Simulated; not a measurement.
# Ir4Ce2Sn4, PBE: a self-consistent calculation at fixed positions

Program: an electronic-structure code (development build), plane waves with its own PAW datasets. The cell matches entry 1528056 of the Crystallography Open Database, at 0.967 times its volume per atom.

## Input

Lengths are in Å, energies in eV and positions fractional. Keys for the starting density, mixing and convergence are left out.

```yaml
crystal:
  lattice:
    - [4.44917547, 0.0, 0.0]
    - [0.0, 4.44917547, 0.0]
    - [0.0, 0.0, 9.93276693]
  atoms:
    - { symbol: Ir, position: [0.0, 0.5, 0.6391], spin: 1.18 }
    - { symbol: Ir, position: [0.5, 0.0, 0.3609], spin: 1.18 }
    - { symbol: Ce, position: [0.0, 0.5, 0.2434], spin: 5.67 }
    - { symbol: Ce, position: [0.5, 0.0, 0.7566], spin: 5.67 }
    - { symbol: Sn, position: [0.0, 0.0, 0.5] }
    - { symbol: Sn, position: [0.5, 0.5, 0.5] }
    - { symbol: Ir, position: [0.0, 0.0, 0.0], spin: 1.18 }
    - { symbol: Ir, position: [0.5, 0.5, 0.0], spin: 1.18 }
    - { symbol: Sn, position: [0.0, 0.5, 0.894] }
    - { symbol: Sn, position: [0.5, 0.0, 0.106] }
kpoints:
  mp_grid: { grid: [4, 4, 2], shift: [0.5, 0.5, 0.0] }
magnetization:
  spin_polarized: true
scf:
  occupations: { method: fermi_dirac, width: 0.0215 }
  lower_state_search: "off"
hamiltonian:
  pseudopotentials: { kind: paw }
  xc: pbe
basis:
  ecutwfc: 420
```

## Result

- Free energy: -84991.8587 eV per cell, -8499.1859 eV per atom (its zero depends on the PAW datasets)
- Valence electrons: 148
- Spin: collinear
- Total spin moment of the cell: about 1.2 μB

Electrons near each atom are the smooth valence density's integral over a sphere (radii in Å: Ir 1.40, Ce 1.40, Sn 1.40). The spheres may overlap, only waves up to 11 Å⁻¹ are summed, and the values aren't ionic charges. The spin moments are the program's own, from other spheres that don't overlap.

| Atom | Electrons | Spin moment, μB |
|---|---|---|
| Ir 1 | 16.24 | -0.02 |
| Ir 2 | 16.24 | -0.02 |
| Ce 3 | 9.30 | 0.66 |
| Ce 4 | 9.30 | 0.66 |
| Sn 5 | 12.62 | 0.00 |
| Sn 6 | 12.62 | 0.00 |
| Ir 7 | 16.40 | -0.14 |
| Ir 8 | 16.40 | -0.14 |
| Sn 9 | 13.05 | 0.00 |
| Sn 10 | 13.05 | 0.00 |

Long-wave Fourier components of the smooth valence density, as its integral over the cell times exp(-iG·r), in electrons:

| h k l | d, Å | Re | Im |
|---|---|---|---|
| 0 0 1 | 9.933 | 6.81 | 0.00 |
| 0 0 2 | 4.966 | 34.1 | 0.00 |
| 0 1 1 | 4.060 | 0.00 | -18.3 |
| 0 1 -1 | 4.060 | 0.00 | 18.3 |
| 1 0 1 | 4.060 | 0.00 | 18.3 |
| 1 0 -1 | 4.060 | 0.00 | -18.3 |
| 0 1 2 | 3.314 | 0.00 | 5.28 |
| 0 1 -2 | 3.314 | 0.00 | -5.28 |
| 1 0 2 | 3.314 | 0.00 | -5.28 |
| 1 0 -2 | 3.314 | 0.00 | 5.28 |
| 0 0 3 | 3.311 | 14.6 | 0.00 |
| 1 1 0 | 3.146 | -9.67 | 0.00 |
| 1 -1 0 | 3.146 | -9.67 | 0.00 |
| 1 1 1 | 2.999 | 3.33 | 0.00 |

This state isn't known to be the ground state. An open f shell has many self-consistent states, and a run often ends in a higher one.
